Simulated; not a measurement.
# SeEu, a composed functional: a self-consistent calculation at fixed positions

Program: an electronic-structure code (development build), plane waves with its own PAW datasets. The cell is a known structure type with other elements put in, at an estimated volume. It was generated, and needn't be a real material.

## Input

Lengths are in Å, energies in eV and positions fractional. Keys for the starting density, mixing and convergence are left out.

```yaml
crystal:
  lattice:
    - [0.0, 3.010026, 3.010026]
    - [3.010026, 0.0, 3.010026]
    - [3.010026, 3.010026, 0.0]
  atoms:
    - { symbol: Se, position: [0.5, 0.5, 0.5] }
    - { symbol: Eu, position: [0.0, 0.0, 0.0], spin: 7.0 }
kpoints:
  mp_grid: { grid: [3, 3, 3], shift: [0, 0, 0] }
magnetization:
  spin_polarized: true
scf:
  occupations: { method: cold, width: 0.0173 }
hamiltonian:
  pseudopotentials: { kind: paw }
  xc: { exchange: pbe, correlation: pbe, exx: { coeff: 0.292 } }
basis:
  ecutwfc: 420
```

## Result

The hybrid ran on the mesh above. Its free energy and density were then corrected to a 5×5×5 mesh, by adding the change that a PBE run showed between the two meshes.

- Free energy: -14242.4748 eV per cell, -7121.2374 eV per atom (its zero depends on the PAW datasets)
- Valence electrons: 33
- k-points at the start of the run: 4
- Spin: collinear
- Total spin moment of the cell: about 6.9 μB

Electrons near each atom are the smooth valence density's integral over a sphere (radii in Å: Se 1.40, Eu 1.40). The spheres may overlap, only waves up to 11 Å⁻¹ are summed, and the values aren't ionic charges. The spin moments are the program's own, from other spheres that don't overlap.

| Atom | Electrons | Spin moment, μB |
|---|---|---|
| Se 1 | 15.24 | -0.05 |
| Eu 2 | 14.89 | 6.90 |

Long-wave Fourier components of the smooth valence density, as its integral over the cell times exp(-iG·r), in electrons:

| h k l | d, Å | Re | Im |
|---|---|---|---|
| 0 0 1 | 3.476 | -0.98 | 0.00 |
| 0 1 0 | 3.476 | -0.98 | 0.00 |
| 1 0 0 | 3.476 | -0.98 | 0.00 |
| 1 1 1 | 3.476 | -0.98 | 0.00 |
| 0 1 1 | 3.010 | 20.9 | 0.00 |
| 1 0 1 | 3.010 | 20.9 | 0.00 |
| 1 1 0 | 3.010 | 20.9 | 0.00 |
| 0 1 -1 | 2.128 | 14.9 | 0.00 |
| 1 0 -1 | 2.128 | 14.9 | 0.00 |
| 1 1 2 | 2.128 | 14.9 | 0.00 |
| 1 2 1 | 2.128 | 14.9 | 0.00 |
| 1 -1 0 | 2.128 | 14.9 | 0.00 |
| 2 1 1 | 2.128 | 14.9 | 0.00 |
| 0 1 2 | 1.815 | -1.78 | 0.00 |

This state isn't known to be the ground state.
